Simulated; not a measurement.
# PtTb2Si4Al6P, a composed functional: a self-consistent calculation at fixed positions

Program: an electronic-structure code (development build), plane waves with its own PAW datasets. The cell is a crystal's, with a point defect. It was generated, and needn't be a real material.

## Input

Lengths are in Å, energies in eV and positions fractional. Keys for the starting density, mixing and convergence are left out.

```yaml
crystal:
  lattice:
    - [4.315827, 0.035857, -0.021498]
    - [-2.12686, 3.738403, 0.003562]
    - [-2.235513, 1.20023, 18.027795]
  atoms:
    - { symbol: Pt, position: [0.987954, 0.971681, 0.998561] }
    - { symbol: Tb, position: [0.397897, 0.579282, 0.29767] }
    - { symbol: Tb, position: [0.555849, 0.448012, 0.691678] }
    - { symbol: Si, position: [0.131317, 0.882129, 0.407903] }
    - { symbol: Si, position: [0.828705, 0.091438, 0.593262] }
    - { symbol: Al, position: [0.695823, 0.294289, 0.042381] }
    - { symbol: Al, position: [0.331576, 0.681208, 0.958421] }
    - { symbol: Al, position: [0.782175, 0.221118, 0.439096] }
    - { symbol: Al, position: [0.210116, 0.830739, 0.558169] }
    - { symbol: Si, position: [0.70067, 0.226008, 0.206127] }
    - { symbol: Si, position: [0.297583, 0.781208, 0.798254] }
    - { symbol: Al, position: [0.020213, 0.9123, 0.151445] }
    - { symbol: Al, position: [0.953951, 0.038232, 0.854754] }
    - { symbol: P, position: [0.411276, 0.558363, 0.136275] }
kpoints:
  mp_grid: { grid: [5, 5, 1], shift: [0.5, 0.5, 0.5] }
magnetization:
  spin_polarized: false
scf:
  occupations: { method: fermi_dirac, width: 0.0214 }
  lower_state_search: "off"
hamiltonian:
  pseudopotentials: { kind: paw }
  xc: { exchange: { rpbe: 0.64, slater: 0.36 }, correlation: pbe }
basis:
  ecutwfc: 420
```

## Result

- Free energy: -38476.4634 eV per cell, -2748.3188 eV per atom (its zero depends on the PAW datasets)
- Energy extrapolated to zero smearing: -38476.3461 eV per cell
- Valence electrons: 95
- k-points at the start of the run: 13
- Spin: not polarised

Electrons near each atom are the smooth valence density's integral over a sphere (radii in Å: Pt 1.40, Tb 1.40, Si 1.40, Al 1.40, P 1.39). The spheres may overlap, only waves up to 11 Å⁻¹ are summed, and the values aren't ionic charges.

| Atom | Electrons |
|---|---|
| Pt 1 | 17.19 |
| Tb 2 | 16.85 |
| Tb 3 | 16.80 |
| Si 4 | 3.30 |
| Si 5 | 3.34 |
| Al 6 | 2.11 |
| Al 7 | 2.11 |
| Al 8 | 1.97 |
| Al 9 | 2.02 |
| Si 10 | 3.32 |
| Si 11 | 3.17 |
| Al 12 | 2.31 |
| Al 13 | 1.93 |
| P 14 | 4.60 |

Long-wave Fourier components of the smooth valence density, as its integral over the cell times exp(-iG·r), in electrons:

| h k l | d, Å | Re | Im |
|---|---|---|---|
| 0 0 1 | 18.019 | 8.09 | -4.05 |
| 0 0 2 | 9.009 | -8.02 | -5.72 |
| 0 0 3 | 6.006 | 33.8 | 1.45 |
| 0 0 4 | 4.505 | 16.1 | 2.46 |
| 1 0 0 | 3.757 | -10.2 | -3.36 |
| 0 1 0 | 3.748 | -9.01 | 5.80 |
| 1 0 -1 | 3.738 | 27.7 | 0.71 |
| 0 1 1 | 3.718 | 24.9 | 4.24 |
| 1 -1 -1 | 3.708 | -9.14 | -3.56 |
| 1 -1 0 | 3.677 | 25.3 | 4.22 |
| 0 1 -1 | 3.622 | 8.43 | 0.91 |
| 1 0 1 | 3.620 | 6.37 | 0.71 |
| 0 0 5 | 3.604 | -6.82 | -1.90 |
| 1 -1 -2 | 3.588 | 9.90 | -0.27 |

This state isn't known to be the ground state.
